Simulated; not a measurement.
# Sr2YO6Re, PBE: a self-consistent calculation at fixed positions

Program: an electronic-structure code (development build), plane waves with its own PAW datasets. The cell is a known structure type with other elements put in, at an estimated volume. It was generated, and needn't be a real material.

## Input

Lengths are in Å, energies in eV and positions fractional. Keys for the starting density, mixing and convergence are left out.

```yaml
crystal:
  lattice:
    - [0.0, 4.033998, 4.033998]
    - [4.033998, 0.0, 4.033998]
    - [4.033998, 4.033998, 0.0]
  atoms:
    - { symbol: Sr, position: [0.25, 0.25, 0.25] }
    - { symbol: Sr, position: [0.75, 0.75, 0.75] }
    - { symbol: "Y", position: [0.5, 0.5, 0.5] }
    - { symbol: O, position: [0.75, 0.25, 0.25] }
    - { symbol: O, position: [0.25, 0.75, 0.25] }
    - { symbol: O, position: [0.25, 0.75, 0.75] }
    - { symbol: O, position: [0.75, 0.25, 0.75] }
    - { symbol: O, position: [0.25, 0.25, 0.75] }
    - { symbol: O, position: [0.75, 0.75, 0.25] }
    - { symbol: Re, position: [0.0, 0.0, 0.0] }
kpoints:
  mp_grid: { grid: [4, 4, 4], shift: [0.0, 0.0, 0.0] }
magnetization:
  spin_polarized: false
scf:
  occupations: { method: fermi_dirac }
  lower_state_search: "off"
hamiltonian:
  pseudopotentials: { kind: paw }
  xc: pbe
basis:
  ecutwfc: 420
```

## Result

- Free energy: -25218.8304 eV per cell, -2521.8830 eV per atom (its zero depends on the PAW datasets)
- Energy extrapolated to zero smearing: -25218.7505 eV per cell
- Valence electrons: 82
- k-points at the start of the run: 8
- Spin: not polarised

Electrons near each atom are the smooth valence density's integral over a sphere (radii in Å: Sr 1.40, Y 1.40, O 0.95, Re 1.40). The spheres may overlap, only waves up to 11 Å⁻¹ are summed, and the values aren't ionic charges.

| Atom | Electrons |
|---|---|
| Sr 1 | 8.01 |
| Sr 2 | 8.01 |
| Y 3 | 10.20 |
| O 4 | 5.75 |
| O 5 | 5.75 |
| O 6 | 5.75 |
| O 7 | 5.75 |
| O 8 | 5.75 |
| O 9 | 5.75 |
| Re 10 | 14.06 |

Long-wave Fourier components of the smooth valence density, as its integral over the cell times exp(-iG·r), in electrons:

| h k l | d, Å | Re | Im |
|---|---|---|---|
| 0 0 1 | 4.658 | 3.37 | 0.00 |
| 0 1 0 | 4.658 | 3.37 | 0.00 |
| 1 0 0 | 4.658 | 3.37 | 0.00 |
| 1 1 1 | 4.658 | 3.37 | 0.00 |
| 0 1 1 | 4.034 | 15.5 | 0.00 |
| 1 0 1 | 4.034 | 15.5 | 0.00 |
| 1 1 0 | 4.034 | 15.5 | 0.00 |
| 0 1 -1 | 2.853 | 12.6 | 0.00 |
| 1 0 -1 | 2.853 | 12.6 | 0.00 |
| 1 1 2 | 2.853 | 12.6 | 0.00 |
| 1 2 1 | 2.853 | 12.6 | 0.00 |
| 1 -1 0 | 2.853 | 12.6 | 0.00 |
| 2 1 1 | 2.853 | 12.6 | 0.00 |
| 0 1 2 | 2.433 | 2.16 | 0.00 |

This state isn't known to be the ground state.
